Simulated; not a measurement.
# O8Mo2Hg2, r2SCAN: a self-consistent calculation at fixed positions

Program: an electronic-structure code (development build), plane waves with its own PAW datasets. The cell is a slab in vacuum. It was generated, and needn't be a real material.

## Input

Lengths are in Å, energies in eV and positions fractional. Keys for the starting density, mixing and convergence are left out.

```yaml
crystal:
  lattice:
    - [5.166572, 0.0, 0.0]
    - [0.052177, 6.248333, 0.0]
    - [0.0, 0.0, 21.25593189]
  atoms:
    - { symbol: O, position: [0.342679, 0.750515, 0.59470754] }
    - { symbol: O, position: [0.767435, 0.744978, 0.49196983] }
    - { symbol: O, position: [0.244528, 0.560873, 0.49150677] }
    - { symbol: O, position: [0.854106, 0.587351, 0.5865478] }
    - { symbol: O, position: [0.92849, 0.034334, 0.59802295] }
    - { symbol: O, position: [0.154418, 0.024448, 0.48468423] }
    - { symbol: O, position: [0.654307, 0.301497, 0.48437715] }
    - { symbol: O, position: [0.401723, 0.322436, 0.60011163] }
    - { symbol: Mo, position: [0.066285, 0.828571, 0.54334275] }
    - { symbol: Mo, position: [0.552905, 0.489, 0.54093805] }
    - { symbol: Hg, position: [0.082705, 0.427111, 0.41261055] }
    - { symbol: Hg, position: [0.592031, 0.956314, 0.39988837] }
kpoints:
  mp_grid: { grid: [4, 3, 1], shift: [0.5, 0.5, 0.0] }
magnetization:
  spin_polarized: false
scf:
  occupations: { method: fermi_dirac }
  lower_state_search: "off"
hamiltonian:
  pseudopotentials: { kind: paw }
  xc: r2scan
efield:
  axis: 3
  dipole_correction: true
  amplitude: -0.073
basis:
  ecutwfc: 500
```

## Result

- Free energy: -42129.0664 eV per cell, -3510.7555 eV per atom (its zero depends on the PAW datasets)
- Energy extrapolated to zero smearing: -42128.8984 eV per cell
- Valence electrons: 116
- k-points at the start of the run: 6
- Spin: not polarised

Electrons near each atom are the smooth valence density's integral over a sphere (radii in Å: O 0.95, Mo 1.40, Hg 1.40). The spheres may overlap, only waves up to 11 Å⁻¹ are summed, and the values aren't ionic charges.

| Atom | Electrons |
|---|---|
| O 1 | 5.60 |
| O 2 | 5.61 |
| O 3 | 5.72 |
| O 4 | 5.59 |
| O 5 | 5.45 |
| O 6 | 5.60 |
| O 7 | 5.67 |
| O 8 | 5.51 |
| Mo 9 | 13.59 |
| Mo 10 | 13.63 |
| Hg 11 | 18.42 |
| Hg 12 | 18.34 |

Long-wave Fourier components of the smooth valence density, as its integral over the cell times exp(-iG·r), in electrons:

| h k l | d, Å | Re | Im |
|---|---|---|---|
| 0 0 1 | 21.256 | -103 | -2.94 |
| 0 0 2 | 10.628 | 69.0 | 3.54 |
| 0 0 3 | 7.085 | -27.3 | -0.94 |
| 0 1 0 | 6.248 | -8.15 | 10.2 |
| 0 1 1 | 5.995 | 3.79 | -13.8 |
| 0 1 -1 | 5.995 | 13.6 | -5.77 |
| 0 1 2 | 5.386 | -0.62 | 14.9 |
| 0 1 -2 | 5.386 | -18.8 | 2.38 |
| 0 0 4 | 5.314 | -7.61 | -3.86 |
| 1 0 0 | 5.166 | 1.64 | -1.04 |
| 1 0 1 | 5.020 | -0.01 | 2.16 |
| 1 0 -1 | 5.020 | -4.31 | 0.21 |
| 0 1 3 | 4.686 | -2.09 | -12.9 |
| 0 1 -3 | 4.686 | 21.8 | -1.06 |

This state isn't known to be the ground state.
